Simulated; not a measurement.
# RuNaO2, PBE with spin-orbit coupling: a self-consistent calculation at fixed positions

Program: an electronic-structure code (development build), plane waves with its own PAW datasets. The cell matches entry 4343904 of the Crystallography Open Database, at 0.974 times its volume per atom.

## Input

Lengths are in Å, energies in eV and positions fractional. Keys for the starting density, mixing and convergence are left out.

```yaml
crystal:
  lattice:
    - [1.495945, 2.591052, 0.0]
    - [-1.495945, 2.591052, 0.0]
    - [0.0, -1.727365, 5.449346]
  atoms:
    - { symbol: Ru, position: [0.5, 0.5, 0.5], spin: 2, spin_axis: [0.0, -0.30217, 0.95325] }
    - { symbol: Na, position: [0.0, 0.0, 0.0] }
    - { symbol: O, position: [0.235, 0.235, 0.705] }
    - { symbol: O, position: [0.765, 0.765, 0.295] }
kpoints:
  mp_grid: { grid: [7, 7, 4], shift: [0.5, 0.5, 0.0] }
magnetization:
  noncollinear: true
  spin_orbit: true
scf:
  occupations: { method: fermi_dirac, width: 0.0368 }
hamiltonian:
  pseudopotentials: { kind: paw_fr }
  xc: pbe
basis:
  ecutwfc: 420
```

## Result

- Free energy: -8500.8347 eV per cell, -2125.2087 eV per atom (its zero depends on the PAW datasets)
- Energy extrapolated to zero smearing: -8500.8292 eV per cell
- Valence electrons: 37
- k-points at the start of the run: 60
- Spin: spinor wavefunctions
- Total spin moment of the cell: about (0.0, -0.1, 1.0) μB

Electrons near each atom are the smooth valence density's integral over a sphere (radii in Å: Ru 1.40, Na 1.40, O 0.95). The spheres may overlap, only waves up to 11 Å⁻¹ are summed, and the values aren't ionic charges. The spin moments are the program's own, under a smooth weight round each atom that overlaps its neighbours', so an atom can show some of a neighbour's spin and they needn't add up to the total.

| Atom | Electrons | Spin moment (x, y, z), μB |
|---|---|---|
| Ru 1 | 15.58 | 0.00, -0.10, 0.75 |
| Na 2 | 8.52 | 0.00, 0.00, 0.00 |
| O 3 | 5.73 | 0.00, -0.02, 0.15 |
| O 4 | 5.73 | 0.00, -0.02, 0.15 |

Long-wave Fourier components of the smooth valence density, as its integral over the cell times exp(-iG·r), in electrons:

| h k l | d, Å | Re | Im |
|---|---|---|---|
| 0 0 1 | 5.449 | -8.55 | 0.00 |
| 0 0 2 | 2.725 | 7.99 | 0.00 |
| 0 1 0 | 2.559 | -1.26 | 0.00 |
| 1 0 0 | 2.559 | -1.26 | 0.00 |
| 1 1 -1 | 2.559 | -1.25 | 0.00 |
| 1 1 0 | 2.470 | 6.41 | 0.00 |
| 0 1 -1 | 2.470 | 6.41 | 0.00 |
| 1 0 -1 | 2.470 | 6.41 | 0.00 |
| 0 1 1 | 2.188 | 18.7 | 0.00 |
| 1 0 1 | 2.188 | 18.7 | 0.00 |
| 1 1 -2 | 2.188 | 18.6 | 0.00 |
| 1 1 1 | 2.031 | 2.11 | 0.00 |
| 0 1 -2 | 2.031 | 2.11 | 0.00 |
| 1 0 -2 | 2.031 | 2.11 | 0.00 |

This state isn't known to be the ground state.
